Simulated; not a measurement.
# Nd4S8Cu4, r2SCAN: a self-consistent calculation at fixed positions

Program: an electronic-structure code (development build), plane waves with its own PAW datasets. The cell matches entry 7222565 of the Crystallography Open Database, at 1.019 times its volume per atom.

## Input

Lengths are in Å, energies in eV and positions fractional. Keys for the starting density, mixing and convergence are left out.

```yaml
crystal:
  lattice:
    - [6.570465, 0.0, 0.0]
    - [0.0, 7.231124, 0.0]
    - [-1.021521, 0.0, 6.804266]
  atoms:
    - { symbol: Nd, position: [0.8074, 0.05211, 0.19748] }
    - { symbol: Nd, position: [0.1926, 0.55211, 0.30252] }
    - { symbol: Nd, position: [0.1926, 0.94789, 0.80252] }
    - { symbol: Nd, position: [0.8074, 0.44789, 0.69748] }
    - { symbol: S, position: [0.4115, 0.61591, 0.71912] }
    - { symbol: S, position: [0.5885, 0.11591, 0.78088] }
    - { symbol: S, position: [0.5885, 0.38409, 0.28088] }
    - { symbol: S, position: [0.4115, 0.88409, 0.21912] }
    - { symbol: Cu, position: [0.41284, 0.15604, 0.43767] }
    - { symbol: Cu, position: [0.58716, 0.65604, 0.06233] }
    - { symbol: Cu, position: [0.58716, 0.84396, 0.56233] }
    - { symbol: Cu, position: [0.41284, 0.34396, 0.93767] }
    - { symbol: S, position: [0.08125, 0.228, 0.50074] }
    - { symbol: S, position: [0.91875, 0.728, 0.99926] }
    - { symbol: S, position: [0.91875, 0.772, 0.49926] }
    - { symbol: S, position: [0.08125, 0.272, 0.00074] }
kpoints:
  mp_grid: { grid: [3, 3, 3], shift: [0.5, 0.5, 0.0] }
magnetization:
  spin_polarized: false
scf:
  occupations: { method: cold, width: 0.1989 }
hamiltonian:
  pseudopotentials: { kind: paw }
  xc: r2scan
basis:
  ecutwfc: 500
```

## Result

- Free energy: -63165.7093 eV per cell, -3947.8568 eV per atom (its zero depends on the PAW datasets)
- Energy extrapolated to zero smearing: -63165.5278 eV per cell
- Valence electrons: 180
- k-points at the start of the run: 10
- Spin: not polarised

Electrons near each atom are the smooth valence density's integral over a sphere (radii in Å: Nd 1.40, S 1.32, Cu 1.40). The spheres may overlap, only waves up to 11 Å⁻¹ are summed, and the values aren't ionic charges.

| Atom | Electrons |
|---|---|
| Nd 1 | 11.44 |
| Nd 2 | 11.44 |
| Nd 3 | 11.44 |
| Nd 4 | 11.44 |
| S 5 | 5.44 |
| S 6 | 5.44 |
| S 7 | 5.44 |
| S 8 | 5.44 |
| Cu 9 | 18.56 |
| Cu 10 | 18.56 |
| Cu 11 | 18.56 |
| Cu 12 | 18.56 |
| S 13 | 5.46 |
| S 14 | 5.46 |
| S 15 | 5.46 |
| S 16 | 5.46 |

Long-wave Fourier components of the smooth valence density, as its integral over the cell times exp(-iG·r), in electrons:

| h k l | d, Å | Re | Im |
|---|---|---|---|
| 1 0 0 | 6.498 | -44.0 | 0.00 |
| 0 1 1 | 4.955 | -22.5 | 0.00 |
| 0 1 -1 | 4.955 | -22.5 | 0.00 |
| 1 1 0 | 4.833 | -19.8 | 0.00 |
| 1 -1 0 | 4.833 | 19.8 | 0.00 |
| 1 1 -1 | 4.163 | 11.9 | 0.00 |
| 1 -1 -1 | 4.163 | 11.9 | 0.00 |
| 1 1 1 | 3.750 | 43.0 | 0.00 |
| 1 -1 1 | 3.750 | 43.0 | 0.00 |
| 0 2 0 | 3.616 | -10.5 | 0.00 |
| 0 0 2 | 3.402 | 20.7 | 0.00 |
| 2 0 0 | 3.249 | 17.9 | 0.00 |
| 1 0 -2 | 3.217 | -60.1 | 0.00 |
| 0 2 1 | 3.193 | -25.8 | 0.00 |

This state isn't known to be the ground state.
